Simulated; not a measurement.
# Cu2Rh4S8, PBEsol: a self-consistent calculation at fixed positions

Program: an electronic-structure code (development build), plane waves with its own PAW datasets. The cell is a slab in vacuum. It was generated, and needn't be a real material.

## Input

Lengths are in Å, energies in eV and positions fractional. Keys for the starting density, mixing and convergence are left out.

```yaml
crystal:
  lattice:
    - [6.86756, 0.0, 0.0]
    - [0.300544, -6.835982, 0.0]
    - [0.0, 0.0, 18.5803045]
  atoms:
    - { symbol: Cu, position: [0.822898, 0.19144, 0.48501921] }
    - { symbol: Cu, position: [0.822376, 0.700247, 0.599305] }
    - { symbol: Rh, position: [0.311519, 0.966278, 0.54893809] }
    - { symbol: Rh, position: [0.565584, 0.663554, 0.4164074] }
    - { symbol: Rh, position: [0.068431, 0.696306, 0.40951105] }
    - { symbol: Rh, position: [0.324321, 0.443066, 0.53543146] }
    - { symbol: S, position: [0.317724, 0.473115, 0.41804024] }
    - { symbol: S, position: [0.548664, 0.182466, 0.55296897] }
    - { symbol: S, position: [0.534097, 0.689142, 0.53450366] }
    - { symbol: S, position: [0.808689, 0.450097, 0.400695] }
    - { symbol: S, position: [0.089158, 0.708455, 0.53666331] }
    - { symbol: S, position: [0.78811, 0.930144, 0.41504892] }
    - { symbol: S, position: [0.313744, 0.929926, 0.4214294] }
    - { symbol: S, position: [0.080323, 0.203107, 0.5507421] }
kpoints:
  mp_grid: { grid: [3, 3, 1], shift: [0.0, 0.5, 0.0] }
magnetization:
  spin_polarized: false
scf:
  occupations: { method: fermi_dirac }
hamiltonian:
  pseudopotentials: { kind: paw }
  xc: pbesol
basis:
  ecutwfc: 420
efield:
  axis: 3
  dipole_correction: true
  amplitude: -0.123
```

## Result

- Free energy: -45611.6349 eV per cell, -3257.9739 eV per atom (its zero depends on the PAW datasets)
- Energy extrapolated to zero smearing: -45611.4678 eV per cell
- Valence electrons: 154
- k-points at the start of the run: 5
- Spin: not polarised

Electrons near each atom are the smooth valence density's integral over a sphere (radii in Å: Cu 1.40, Rh 1.40, S 1.32). The spheres may overlap, only waves up to 11 Å⁻¹ are summed, and the values aren't ionic charges.

| Atom | Electrons |
|---|---|
| Cu 1 | 18.86 |
| Cu 2 | 18.37 |
| Rh 3 | 16.55 |
| Rh 4 | 16.72 |
| Rh 5 | 16.35 |
| Rh 6 | 16.61 |
| S 7 | 5.67 |
| S 8 | 5.44 |
| S 9 | 5.61 |
| S 10 | 5.37 |
| S 11 | 5.48 |
| S 12 | 5.27 |
| S 13 | 5.26 |
| S 14 | 5.49 |

Long-wave Fourier components of the smooth valence density, as its integral over the cell times exp(-iG·r), in electrons:

| h k l | d, Å | Re | Im |
|---|---|---|---|
| 0 0 1 | 18.580 | -138 | -5.16 |
| 0 0 2 | 9.290 | 95.2 | 6.24 |
| 1 0 0 | 6.861 | 0.87 | 1.75 |
| 0 1 0 | 6.836 | -11.6 | 27.5 |
| 1 0 1 | 6.436 | 0.97 | 0.42 |
| 1 0 -1 | 6.436 | -0.25 | 0.22 |
| 0 1 1 | 6.415 | 13.4 | -14.9 |
| 0 1 -1 | 6.415 | 4.05 | -25.6 |
| 0 0 3 | 6.193 | -42.8 | -1.80 |
| 1 0 2 | 5.519 | -6.47 | -4.66 |
| 1 0 -2 | 5.519 | -0.01 | -5.76 |
| 0 1 2 | 5.506 | -9.48 | -7.10 |
| 0 1 -2 | 5.506 | 6.41 | 10.2 |
| 1 1 0 | 4.953 | 3.13 | 0.77 |

This state isn't known to be the ground state.
